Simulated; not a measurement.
# Al2Ge2Lu, PBE0 with spin-orbit coupling: a self-consistent calculation at fixed positions

Program: an electronic-structure code (development build), plane waves with its own PAW datasets. The cell is a crystal's, with a point defect. It was generated, and needn't be a real material.

## Input

Lengths are in Å, energies in eV and positions fractional. Keys for the starting density, mixing and convergence are left out.

```yaml
crystal:
  lattice:
    - [4.148103, -0.018115, -0.015292]
    - [-2.089739, 3.56868, 0.031846]
    - [-0.024316, 0.044436, 6.465931]
  atoms:
    - { symbol: Al, position: [0.305164, 0.701068, 0.617639] }
    - { symbol: Ge, position: [0.584004, 0.312109, 0.374281] }
    - { symbol: Lu, position: [0.918523, 0.001943, 0.978733] }
    - { symbol: Ge, position: [0.320043, 0.688743, 0.290431] }
    - { symbol: Al, position: [0.629782, 0.318249, 0.797966] }
kpoints:
  mp_grid: { grid: [3, 3, 2], shift: [0, 0, 0] }
magnetization:
  noncollinear: true
  spin_orbit: true
scf:
  occupations: { method: fermi_dirac }
hamiltonian:
  pseudopotentials: { kind: paw_fr }
  xc: pbe0
basis:
  ecutwfc: 420
```

## Result

The hybrid ran on the mesh above. Its free energy and density were then corrected to a 5×5×3 mesh, by adding the change that a PBE run showed between the two meshes.

- Free energy: -24395.4071 eV per cell, -4879.0814 eV per atom (its zero depends on the PAW datasets)
- Valence electrons: 59
- k-points at the start of the run: 10
- Spin: spinor wavefunctions, with every site's spin moment under 0.01 μB

Electrons near each atom are the smooth valence density's integral over a sphere (radii in Å: Al 1.40, Ge 1.40, Lu 1.40). The spheres may overlap, only waves up to 11 Å⁻¹ are summed, and the values aren't ionic charges.

| Atom | Electrons |
|---|---|
| Al 1 | 2.49 |
| Ge 2 | 13.13 |
| Lu 3 | 22.96 |
| Ge 4 | 13.49 |
| Al 5 | 2.49 |

Long-wave Fourier components of the smooth valence density, as its integral over the cell times exp(-iG·r), in electrons:

| h k l | d, Å | Re | Im |
|---|---|---|---|
| 0 0 1 | 6.465 | 9.35 | -14.7 |
| 1 -1 0 | 3.598 | 6.46 | 6.48 |
| 1 0 0 | 3.570 | 1.71 | 4.77 |
| 0 1 0 | 3.559 | 10.1 | -0.12 |
| 0 0 2 | 3.233 | 7.78 | 19.5 |
| 1 -1 -1 | 3.162 | 18.8 | 4.38 |
| 0 1 1 | 3.136 | 23.7 | 11.6 |
| 1 0 1 | 3.126 | 15.8 | 19.5 |
| 1 -1 1 | 3.126 | 17.2 | 22.2 |
| 1 0 -1 | 3.125 | 28.7 | -3.81 |
| 0 1 -1 | 3.100 | 18.3 | -4.94 |
| 1 -1 -2 | 2.421 | 14.0 | 2.46 |
| 0 1 2 | 2.409 | 21.1 | -7.70 |
| 1 0 2 | 2.397 | 13.2 | 7.85 |

This state isn't known to be the ground state.
